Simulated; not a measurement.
# Ba2O4Br2Sb2, PBEsol: a self-consistent calculation at fixed positions

Program: an electronic-structure code (development build), plane waves with its own PAW datasets. The cell is a known structure type with other elements put in, then strained and with its atoms displaced. It was generated, and needn't be a real material.

## Input

Lengths are in Å, energies in eV and positions fractional. Keys for the starting density, mixing and convergence are left out.

```yaml
crystal:
  lattice:
    - [5.946914, 0.024592, 0.028122]
    - [2.946563, -6.527093, 0.051459]
    - [-0.026511, 0.032239, -5.610479]
  atoms:
    - { symbol: Ba, position: [0.883331, 0.253563, 0.774748] }
    - { symbol: Ba, position: [0.124114, 0.743368, 0.254743] }
    - { symbol: O, position: [0.301595, 0.990305, 0.958717] }
    - { symbol: O, position: [0.702505, 0.010939, 0.458347] }
    - { symbol: O, position: [0.692873, 0.996821, 0.932762] }
    - { symbol: O, position: [0.293654, 0.986696, 0.520223] }
    - { symbol: Br, position: [0.261551, 0.508121, 0.760005] }
    - { symbol: Br, position: [0.728696, 0.508921, 0.232662] }
    - { symbol: Sb, position: [0.588929, 0.899066, 0.713967] }
    - { symbol: Sb, position: [0.431663, 0.165341, 0.236487] }
kpoints:
  mp_grid: { grid: [4, 3, 3], shift: [0.5, 0.5, 0.0] }
magnetization:
  spin_polarized: false
scf:
  occupations: { method: fermi_dirac }
  lower_state_search: "off"
hamiltonian:
  pseudopotentials: { kind: paw }
  xc: pbesol
basis:
  ecutwfc: 420
```

## Result

- Free energy: -32263.5303 eV per cell, -3226.3530 eV per atom (its zero depends on the PAW datasets)
- Energy extrapolated to zero smearing: -32263.5298 eV per cell
- Valence electrons: 88
- k-points at the start of the run: 18
- Spin: not polarised

Electrons near each atom are the smooth valence density's integral over a sphere (radii in Å: Ba 1.40, O 0.95, Br 1.40, Sb 1.40). The spheres may overlap, only waves up to 11 Å⁻¹ are summed, and the values aren't ionic charges.

| Atom | Electrons |
|---|---|
| Ba 1 | 7.37 |
| Ba 2 | 7.34 |
| O 3 | 5.61 |
| O 4 | 5.80 |
| O 5 | 5.96 |
| O 6 | 5.66 |
| Br 7 | 6.11 |
| Br 8 | 6.11 |
| Sb 9 | 14.67 |
| Sb 10 | 13.04 |

Long-wave Fourier components of the smooth valence density, as its integral over the cell times exp(-iG·r), in electrons:

| h k l | d, Å | Re | Im |
|---|---|---|---|
| 0 1 0 | 6.539 | 27.6 | -2.19 |
| 0 0 1 | 5.610 | -0.34 | 2.85 |
| 1 0 0 | 5.430 | -19.6 | 1.00 |
| 1 1 0 | 5.396 | -17.9 | 5.42 |
| 0 1 -1 | 4.282 | 2.42 | -8.99 |
| 0 1 1 | 4.234 | -7.83 | 3.00 |
| 1 1 -1 | 3.915 | -6.11 | 2.16 |
| 1 0 -1 | 3.909 | 8.54 | -1.27 |
| 1 0 1 | 3.894 | -6.15 | -0.73 |
| 1 1 1 | 3.863 | 8.45 | -3.00 |
| 1 -1 0 | 3.530 | -16.8 | -0.30 |
| 1 2 0 | 3.502 | -18.1 | 2.88 |
| 0 2 0 | 3.269 | 15.5 | 0.88 |
| 1 -1 1 | 2.993 | -25.7 | -5.58 |

This state isn't known to be the ground state.
